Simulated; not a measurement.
# Te2Ti2, PBE: a self-consistent calculation at fixed positions

Program: an electronic-structure code (development build), plane waves with its own PAW datasets. The cell is strained, with displaced atoms. It was generated, and needn't be a real material.

## Input

Lengths are in Å, energies in eV and positions fractional. Keys for the starting density, mixing and convergence are left out.

```yaml
crystal:
  lattice:
    - [3.92626, -0.067357, -0.056397]
    - [-2.021463, 3.379479, 0.053838]
    - [-0.092413, 0.048513, 6.298593]
  atoms:
    - { symbol: Te, position: [0.151699, 0.114122, 0.060125] }
    - { symbol: Te, position: [0.880088, 0.908615, 0.453296] }
    - { symbol: Ti, position: [0.301155, 0.684461, 0.220444] }
    - { symbol: Ti, position: [0.73262, 0.338632, 0.719744] }
kpoints:
  mp_grid: { grid: [5, 5, 3], shift: [0.0, 0.0, 0.5] }
magnetization:
  spin_polarized: false
scf:
  occupations: { method: fermi_dirac }
  lower_state_search: "off"
hamiltonian:
  pseudopotentials: { kind: paw }
  xc: pbe
basis:
  ecutwfc: 420
```

## Result

- Free energy: -18955.6709 eV per cell, -4738.9177 eV per atom (its zero depends on the PAW datasets)
- Energy extrapolated to zero smearing: -18955.5800 eV per cell
- Valence electrons: 56
- k-points at the start of the run: 38
- Spin: not polarised

Electrons near each atom are the smooth valence density's integral over a sphere (radii in Å: Te 1.40, Ti 1.40). The spheres may overlap, only waves up to 11 Å⁻¹ are summed, and the values aren't ionic charges.

| Atom | Electrons |
|---|---|
| Te 1 | 14.72 |
| Te 2 | 14.57 |
| Ti 3 | 11.84 |
| Ti 4 | 10.78 |

Long-wave Fourier components of the smooth valence density, as its integral over the cell times exp(-iG·r), in electrons:

| h k l | d, Å | Re | Im |
|---|---|---|---|
| 0 0 1 | 6.296 | -0.41 | -9.20 |
| 1 -1 0 | 3.436 | 8.11 | -0.06 |
| 0 1 0 | 3.344 | 8.95 | -0.47 |
| 1 0 0 | 3.334 | 9.98 | -1.14 |
| 0 0 2 | 3.148 | 1.10 | -6.96 |
| 1 -1 -1 | 3.058 | -9.35 | 4.46 |
| 1 -1 1 | 2.975 | 8.55 | -8.11 |
| 0 1 1 | 2.971 | 11.1 | -13.9 |
| 1 0 -1 | 2.968 | 13.1 | -13.5 |
| 0 1 -1 | 2.936 | -12.5 | -2.41 |
| 1 0 1 | 2.926 | -16.5 | -18.1 |
| 1 -1 -2 | 2.360 | 21.4 | -2.93 |
| 0 1 2 | 2.309 | 8.57 | 1.07 |
| 1 0 -2 | 2.309 | 16.4 | -1.04 |

This state isn't known to be the ground state.
